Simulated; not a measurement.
# Yb4OSb2, a composed functional: a self-consistent calculation at fixed positions

Program: an electronic-structure code (development build), plane waves with its own PAW datasets. The cell is a known structure type with other elements put in, then strained and with its atoms displaced. It was generated, and needn't be a real material.

## Input

Lengths are in Å, energies in eV and positions fractional. Keys for the starting density, mixing and convergence are left out.

```yaml
crystal:
  lattice:
    - [0.116871, 4.714288, 0.113156]
    - [4.552687, 0.116871, 0.071158]
    - [2.210461, 2.217889, -8.009954]
  atoms:
    - { symbol: Yb, position: [0.512, 0.997004, 0.006609] }
    - { symbol: Yb, position: [0.001109, 0.49434, 0.000362] }
    - { symbol: Yb, position: [0.321211, 0.33375, 0.33851] }
    - { symbol: Yb, position: [0.676028, 0.661659, 0.66191] }
    - { symbol: O, position: [0.504594, 0.485844, 0.004498] }
    - { symbol: Sb, position: [0.140812, 0.154289, 0.716274] }
    - { symbol: Sb, position: [0.86132, 0.84258, 0.282086] }
kpoints:
  mp_grid: { grid: [4, 4, 3], shift: [0.0, 0.5, 0.5] }
magnetization:
  spin_polarized: false
scf:
  occupations: { method: fermi_dirac }
  lower_state_search: standard
hamiltonian:
  pseudopotentials: { kind: paw }
  xc: { exchange: r2scan, correlation: pbe }
total_charge: 1
basis:
  ecutwfc: 500
```

## Result

- Free energy: -68803.4588 eV per cell, -9829.0655 eV per atom (its zero depends on the PAW datasets)
- Energy extrapolated to zero smearing: -68803.2281 eV per cell
- Valence electrons: 131
- k-points at the start of the run: 24
- Spin: not polarised

Electrons near each atom are the smooth valence density's integral over a sphere (radii in Å: Yb 1.40, O 0.95, Sb 1.40). The spheres may overlap, only waves up to 11 Å⁻¹ are summed, and the values aren't ionic charges.

| Atom | Electrons |
|---|---|
| Yb 1 | 22.10 |
| Yb 2 | 22.06 |
| Yb 3 | 21.89 |
| Yb 4 | 21.88 |
| O 5 | 5.72 |
| Sb 6 | 13.22 |
| Sb 7 | 13.24 |

Long-wave Fourier components of the smooth valence density, as its integral over the cell times exp(-iG·r), in electrons:

| h k l | d, Å | Re | Im |
|---|---|---|---|
| 0 0 1 | 8.092 | 21.4 | -1.14 |
| 1 0 0 | 4.577 | -7.66 | 1.27 |
| 1 0 1 | 4.463 | -11.6 | 2.26 |
| 0 1 0 | 4.411 | -12.5 | -0.98 |
| 0 1 1 | 4.345 | -7.05 | -1.41 |
| 0 0 2 | 4.046 | 5.96 | -2.13 |
| 1 0 -1 | 3.632 | 12.7 | 1.12 |
| 0 1 -1 | 3.528 | 12.0 | 0.29 |
| 1 0 2 | 3.466 | 12.9 | 3.18 |
| 0 1 2 | 3.428 | 13.5 | -1.77 |
| 1 1 1 | 3.354 | 24.4 | 2.34 |
| 1 -1 0 | 3.192 | 23.2 | 1.27 |
| 1 1 0 | 3.160 | -52.8 | 0.33 |
| 1 1 2 | 3.039 | -47.6 | 1.54 |

This state isn't known to be the ground state.
